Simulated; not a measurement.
# Eu2Ir2O6, a composed functional: a self-consistent calculation at fixed positions

Program: an electronic-structure code (development build), plane waves with its own PAW datasets. The cell is a known structure type with other elements put in, then strained and with its atoms displaced. It was generated, and needn't be a real material.

## Input

Lengths are in Å, energies in eV and positions fractional. Keys for the starting density, mixing and convergence are left out.

```yaml
crystal:
  lattice:
    - [3.36675, 0.011427, -0.021438]
    - [1.665372, -5.256526, -0.008417]
    - [0.049891, 0.0034, -7.790335]
  atoms:
    - { symbol: Eu, position: [0.266821, 0.52735, 0.770653] }
    - { symbol: Eu, position: [0.814597, 0.482533, 0.217648] }
    - { symbol: Ir, position: [0.949842, 0.011623, 0.003468] }
    - { symbol: Ir, position: [0.968696, 0.968331, 0.514396] }
    - { symbol: O, position: [0.890332, 0.135894, 0.755216] }
    - { symbol: O, position: [0.053528, 0.820038, 0.224469] }
    - { symbol: O, position: [0.572697, 0.765293, 0.964136] }
    - { symbol: O, position: [0.33739, 0.248202, 0.464574] }
    - { symbol: O, position: [0.334302, 0.271143, 0.065991] }
    - { symbol: O, position: [0.646348, 0.698626, 0.571954] }
kpoints:
  mp_grid: { grid: [6, 4, 3], shift: [0.0, 0.5, 0.5] }
magnetization:
  spin_polarized: false
scf:
  occupations: { method: gaussian, width: 0.1001 }
  lower_state_search: "off"
hamiltonian:
  pseudopotentials: { kind: paw }
  xc: { exchange: { rpbe: 0.37, rpw86: 0.63 }, correlation: lyp }
basis:
  ecutwfc: 420
```

## Result

- Free energy: -44978.9896 eV per cell, -4497.8990 eV per atom (its zero depends on the PAW datasets)
- Energy extrapolated to zero smearing: -44978.9840 eV per cell
- Valence electrons: 104
- k-points at the start of the run: 36
- Spin: not polarised

Electrons near each atom are the smooth valence density's integral over a sphere (radii in Å: Eu 1.40, Ir 1.40, O 0.95). The spheres may overlap, only waves up to 11 Å⁻¹ are summed, and the values aren't ionic charges.

| Atom | Electrons |
|---|---|
| Eu 1 | 14.68 |
| Eu 2 | 14.82 |
| Ir 3 | 16.01 |
| Ir 4 | 15.61 |
| O 5 | 5.66 |
| O 6 | 5.68 |
| O 7 | 5.66 |
| O 8 | 5.52 |
| O 9 | 5.69 |
| O 10 | 5.60 |

Long-wave Fourier components of the smooth valence density, as its integral over the cell times exp(-iG·r), in electrons:

| h k l | d, Å | Re | Im |
|---|---|---|---|
| 0 0 1 | 7.790 | 6.19 | 1.52 |
| 0 1 0 | 5.262 | 4.87 | 3.13 |
| 0 1 -1 | 4.362 | -0.42 | -3.54 |
| 0 1 1 | 4.359 | -3.64 | -0.12 |
| 0 0 2 | 3.895 | 7.57 | -8.99 |
| 1 0 0 | 3.213 | 19.3 | 3.67 |
| 1 1 0 | 3.200 | 14.6 | 6.54 |
| 0 1 -2 | 3.132 | 31.7 | -0.94 |
| 0 1 2 | 3.129 | 33.7 | 0.29 |
| 1 0 1 | 2.983 | 9.14 | -4.96 |
| 1 1 1 | 2.973 | -8.90 | 6.22 |
| 1 0 -1 | 2.957 | -9.21 | 5.84 |
| 1 1 -1 | 2.948 | 11.7 | -9.50 |
| 0 2 0 | 2.631 | 14.0 | -0.53 |

This state isn't known to be the ground state.
